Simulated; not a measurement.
# Ag2Eu6S4, PBEsol: a self-consistent calculation at fixed positions

Program: an electronic-structure code (development build), plane waves with its own PAW datasets. The cell is a known structure type with other elements put in, then strained and with its atoms displaced. It was generated, and needn't be a real material.

## Input

Lengths are in Å, energies in eV and positions fractional. Keys for the starting density, mixing and convergence are left out.

```yaml
crystal:
  lattice:
    - [-0.019775, -0.038102, 7.590294]
    - [6.993621, 0.033663, -0.018295]
    - [3.539888, 6.972618, -3.839051]
  atoms:
    - { symbol: Ag, position: [0.003981, 0.95367, 0.029655] }
    - { symbol: Ag, position: [0.488439, 0.023902, 0.92697] }
    - { symbol: Eu, position: [0.272262, 0.48327, 0.007273] }
    - { symbol: Eu, position: [0.752496, 0.46985, 0.012078] }
    - { symbol: S, position: [0.148788, 0.177833, 0.212261] }
    - { symbol: S, position: [0.893812, 0.858013, 0.74323] }
    - { symbol: S, position: [0.391704, 0.371624, 0.753634] }
    - { symbol: S, position: [0.614822, 0.573341, 0.259405] }
    - { symbol: Eu, position: [0.505077, 0.733405, 0.478342] }
    - { symbol: Eu, position: [0.025401, 0.264722, 0.55849] }
    - { symbol: Eu, position: [0.524041, 0.205384, 0.542219] }
    - { symbol: Eu, position: [0.962057, 0.770918, 0.429202] }
kpoints:
  mp_grid: { grid: [3, 3, 3], shift: [0.5, 0.5, 0.0] }
magnetization:
  spin_polarized: false
scf:
  occupations: { method: fermi_dirac }
  lower_state_search: "off"
hamiltonian:
  pseudopotentials: { kind: paw }
  xc: pbesol
basis:
  ecutwfc: 420
```

## Result

- Free energy: -70540.4356 eV per cell, -5878.3696 eV per atom (its zero depends on the PAW datasets)
- Energy extrapolated to zero smearing: -70537.7889 eV per cell
- Valence electrons: 164
- k-points at the start of the run: 14
- Spin: not polarised

Electrons near each atom are the smooth valence density's integral over a sphere (radii in Å: Ag 1.40, Eu 1.40, S 1.32). The spheres may overlap, only waves up to 11 Å⁻¹ are summed, and the values aren't ionic charges.

| Atom | Electrons |
|---|---|
| Ag 1 | 17.93 |
| Ag 2 | 18.13 |
| Eu 3 | 14.76 |
| Eu 4 | 14.69 |
| S 5 | 5.28 |
| S 6 | 5.21 |
| S 7 | 5.49 |
| S 8 | 5.26 |
| Eu 9 | 14.73 |
| Eu 10 | 14.76 |
| Eu 11 | 14.74 |
| Eu 12 | 14.71 |

Long-wave Fourier components of the smooth valence density, as its integral over the cell times exp(-iG·r), in electrons:

| h k l | d, Å | Re | Im |
|---|---|---|---|
| 0 0 1 | 6.936 | 6.97 | 3.65 |
| 1 0 -1 | 6.687 | 0.41 | 6.27 |
| 1 0 0 | 6.631 | -2.93 | 1.50 |
| 0 1 1 | 6.269 | 16.9 | 4.80 |
| 0 1 0 | 6.221 | 5.24 | -3.41 |
| 1 -1 -1 | 5.156 | 4.42 | 2.65 |
| 1 1 0 | 5.130 | -3.29 | 6.93 |
| 1 -1 -2 | 4.166 | -18.1 | 11.8 |
| 1 1 1 | 4.125 | -2.60 | -5.02 |
| 1 1 -1 | 4.124 | 17.6 | 14.9 |
| 1 -1 0 | 4.111 | 17.0 | -7.97 |
| 1 0 -2 | 3.967 | 1.22 | 16.7 |
| 1 0 1 | 3.932 | 3.85 | -15.9 |
| 0 1 2 | 3.874 | -21.1 | 8.16 |

This state isn't known to be the ground state.
